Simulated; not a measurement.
# TiAl11N12, PBE +U: a self-consistent calculation at fixed positions

Program: an electronic-structure code (development build), plane waves with its own PAW datasets. The cell is a crystal's, with a point defect. It was generated, and needn't be a real material.

## Input

Lengths are in Å, energies in eV and positions fractional. Keys for the starting density, mixing and convergence are left out.

```yaml
crystal:
  lattice:
    - [0.0, 4.33777244, 4.33777244]
    - [4.33777244, 0.0, 4.33777244]
    - [6.50665866, 6.50665866, 0.0]
  atoms:
    - { symbol: Ti, position: [0.0, 0.0, 0.0], spin: 1.0 }
    - { symbol: Al, position: [0.0, 0.0, 0.333333333] }
    - { symbol: Al, position: [0.0, 0.0, 0.666666667] }
    - { symbol: Al, position: [0.0, 0.5, 0.0] }
    - { symbol: Al, position: [0.0, 0.5, 0.333333333] }
    - { symbol: Al, position: [0.0, 0.5, 0.666666667] }
    - { symbol: Al, position: [0.5, 0.0, 0.0] }
    - { symbol: Al, position: [0.5, 0.0, 0.333333333] }
    - { symbol: Al, position: [0.5, 0.0, 0.666666667] }
    - { symbol: Al, position: [0.5, 0.5, 0.0] }
    - { symbol: Al, position: [0.5, 0.5, 0.333333333] }
    - { symbol: Al, position: [0.5, 0.5, 0.666666667] }
    - { symbol: "N", position: [0.125, 0.125, 0.083333333] }
    - { symbol: "N", position: [0.125, 0.125, 0.416666667] }
    - { symbol: "N", position: [0.125, 0.125, 0.75] }
    - { symbol: "N", position: [0.125, 0.625, 0.083333333] }
    - { symbol: "N", position: [0.125, 0.625, 0.416666667] }
    - { symbol: "N", position: [0.125, 0.625, 0.75] }
    - { symbol: "N", position: [0.625, 0.125, 0.083333333] }
    - { symbol: "N", position: [0.625, 0.125, 0.416666667] }
    - { symbol: "N", position: [0.625, 0.125, 0.75] }
    - { symbol: "N", position: [0.625, 0.625, 0.083333333] }
    - { symbol: "N", position: [0.625, 0.625, 0.416666667] }
    - { symbol: "N", position: [0.625, 0.625, 0.75] }
kpoints:
  mp_grid: { grid: [4, 4, 3], shift: [0.5, 0.5, 0.5] }
magnetization:
  spin_polarized: true
scf:
  occupations: { method: gaussian, width: 0.0138 }
hamiltonian:
  pseudopotentials: { kind: paw }
  xc: pbe
  hubbard:
    projectors: all-electron-ortho-atomic
    sites: [{ species: Ti, l: d, u_eff: 6.31 }]
basis:
  ecutwfc: 420
```

## Result

- Free energy: -13045.5269 eV per cell, -543.5636 eV per atom (its zero depends on the PAW datasets)
- Energy extrapolated to zero smearing: -13045.5269 eV per cell
- Valence electrons: 105
- k-points at the start of the run: 24 (the crystal's symmetry wasn't imposed)
- Spin: collinear
- Total spin moment of the cell: about 1.0 μB

Electrons near each atom are the smooth valence density's integral over a sphere (radii in Å: Ti 1.40, Al 1.40, N 1.02). The spheres may overlap, only waves up to 11 Å⁻¹ are summed, and the values aren't ionic charges. The spin moments are the program's own, from other spheres that don't overlap.

| Atom | Electrons | Spin moment, μB |
|---|---|---|
| Ti 1 | 12.33 | 0.63 |
| Al 2 | 3.58 | 0.00 |
| Al 3 | 3.58 | 0.00 |
| Al 4 | 3.59 | 0.00 |
| Al 5 | 3.57 | 0.00 |
| Al 6 | 3.57 | 0.00 |
| Al 7 | 3.57 | 0.00 |
| Al 8 | 3.58 | 0.00 |
| Al 9 | 3.58 | 0.00 |
| Al 10 | 3.59 | 0.00 |
| Al 11 | 3.57 | 0.00 |
| Al 12 | 3.57 | 0.00 |
| N 13 | 5.25 | -0.01 |
| N 14 | 5.20 | 0.00 |
| N 15 | 5.25 | -0.01 |
| N 16 | 5.25 | -0.01 |
| N 17 | 5.20 | 0.00 |
| N 18 | 5.20 | 0.00 |
| N 19 | 5.25 | -0.01 |
| N 20 | 5.20 | 0.00 |
| N 21 | 5.20 | 0.00 |
| N 22 | 5.20 | 0.00 |
| N 23 | 5.20 | 0.00 |
| N 24 | 5.20 | 0.00 |

Eigenvalues of the Hubbard occupation matrices (spin up; spin down):

- Ti 1 3d: 0.10 0.20 0.23 0.23 0.97; 0.07 0.09 0.19 0.21 0.21

Long-wave Fourier components of the smooth valence density, as its integral over the cell times exp(-iG·r), in electrons:

| h k l | d, Å | Re | Im |
|---|---|---|---|
| 0 0 1 | 7.513 | 8.56 | -0.02 |
| 1 1 1 | 5.313 | 8.16 | 0.03 |
| 0 1 0 | 5.009 | 8.08 | -0.04 |
| 1 0 0 | 5.009 | 8.08 | -0.04 |
| 1 0 1 | 5.009 | 8.04 | -0.01 |
| 0 1 1 | 5.009 | 8.08 | -0.01 |
| 1 1 0 | 4.338 | 7.76 | 0.00 |
| 1 1 2 | 4.338 | 7.82 | 0.04 |
| 0 0 2 | 3.757 | 7.49 | -0.05 |
| 0 1 2 | 3.644 | 7.42 | -0.01 |
| 0 1 -1 | 3.644 | 7.36 | -0.02 |
| 1 0 -1 | 3.644 | 7.43 | -0.02 |
| 1 0 2 | 3.644 | 7.35 | -0.01 |
| 1 1 3 | 3.067 | 6.94 | 0.00 |

This state isn't known to be the ground state.
